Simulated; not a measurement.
# Ta3Ge4Li4, PBEsol with spin-orbit coupling: a self-consistent calculation at fixed positions

Program: an electronic-structure code (development build), plane waves with its own PAW datasets. The cell is a known structure type with other elements put in, at an estimated volume. It was generated, and needn't be a real material.

## Input

Lengths are in Å, energies in eV and positions fractional. Keys for the starting density, mixing and convergence are left out.

```yaml
crystal:
  lattice:
    - [0.0, 6.28792, 0.0]
    - [4.055147, 0.0, 0.0]
    - [2.027573, 3.14396, -6.73764]
  atoms:
    - { symbol: Ta, position: [0.0, 0.0, 0.0] }
    - { symbol: Ta, position: [0.3698, 0.8698, 0.2604] }
    - { symbol: Ta, position: [0.6302, 0.1302, 0.7396] }
    - { symbol: Ge, position: [0.686, 0.5, 0.0] }
    - { symbol: Ge, position: [0.314, 0.5, 0.0] }
    - { symbol: Ge, position: [0.21366, 0.21366, 0.57268] }
    - { symbol: Ge, position: [0.78634, 0.78634, 0.42732] }
    - { symbol: Li, position: [0.6396, 0.3293, 0.3414] }
    - { symbol: Li, position: [0.019, 0.3293, 0.3414] }
    - { symbol: Li, position: [0.3604, 0.6707, 0.6586] }
    - { symbol: Li, position: [0.981, 0.6707, 0.6586] }
kpoints:
  mp_grid: { grid: [3, 5, 3], shift: [0.0, 0.5, 0.0] }
magnetization:
  noncollinear: true
  spin_orbit: true
scf:
  occupations: { method: fermi_dirac, width: 0.0101 }
hamiltonian:
  pseudopotentials: { kind: paw_fr }
  xc: pbesol
basis:
  ecutwfc: 420
```

## Result

- Free energy: -47312.1350 eV per cell, -4301.1032 eV per atom (its zero depends on the PAW datasets)
- Energy extrapolated to zero smearing: -47312.1341 eV per cell
- Valence electrons: 107
- k-points at the start of the run: 16
- Spin: spinor wavefunctions, with every site's spin moment under 0.01 μB

Electrons near each atom are the smooth valence density's integral over a sphere (radii in Å: Ta 1.40, Ge 1.40, Li 1.40). The spheres may overlap, only waves up to 11 Å⁻¹ are summed, and the values aren't ionic charges.

| Atom | Electrons |
|---|---|
| Ta 1 | 10.84 |
| Ta 2 | 10.84 |
| Ta 3 | 10.84 |
| Ge 4 | 13.16 |
| Ge 5 | 13.16 |
| Ge 6 | 13.00 |
| Ge 7 | 13.00 |
| Li 8 | 3.35 |
| Li 9 | 3.35 |
| Li 10 | 3.35 |
| Li 11 | 3.35 |

Long-wave Fourier components of the smooth valence density, as its integral over the cell times exp(-iG·r), in electrons:

| h k l | d, Å | Re | Im |
|---|---|---|---|
| 0 0 1 | 6.738 | 6.48 | 0.00 |
| 1 0 0 | 5.698 | -6.11 | 0.00 |
| 1 0 1 | 5.698 | -6.11 | 0.00 |
| 0 1 0 | 3.883 | -1.37 | 0.00 |
| 0 1 1 | 3.883 | -1.37 | 0.00 |
| 1 0 -1 | 3.655 | -4.84 | 0.00 |
| 1 0 2 | 3.655 | -4.84 | 0.00 |
| 1 1 1 | 3.408 | 18.3 | 0.00 |
| 1 -1 0 | 3.408 | 18.3 | 0.00 |
| 0 0 2 | 3.369 | 22.6 | 0.00 |
| 2 0 1 | 3.144 | 20.9 | 0.00 |
| 1 1 0 | 3.041 | -0.90 | 0.00 |
| 1 1 2 | 3.041 | -0.90 | 0.00 |
| 1 -1 1 | 3.041 | -0.90 | 0.00 |

This state isn't known to be the ground state.
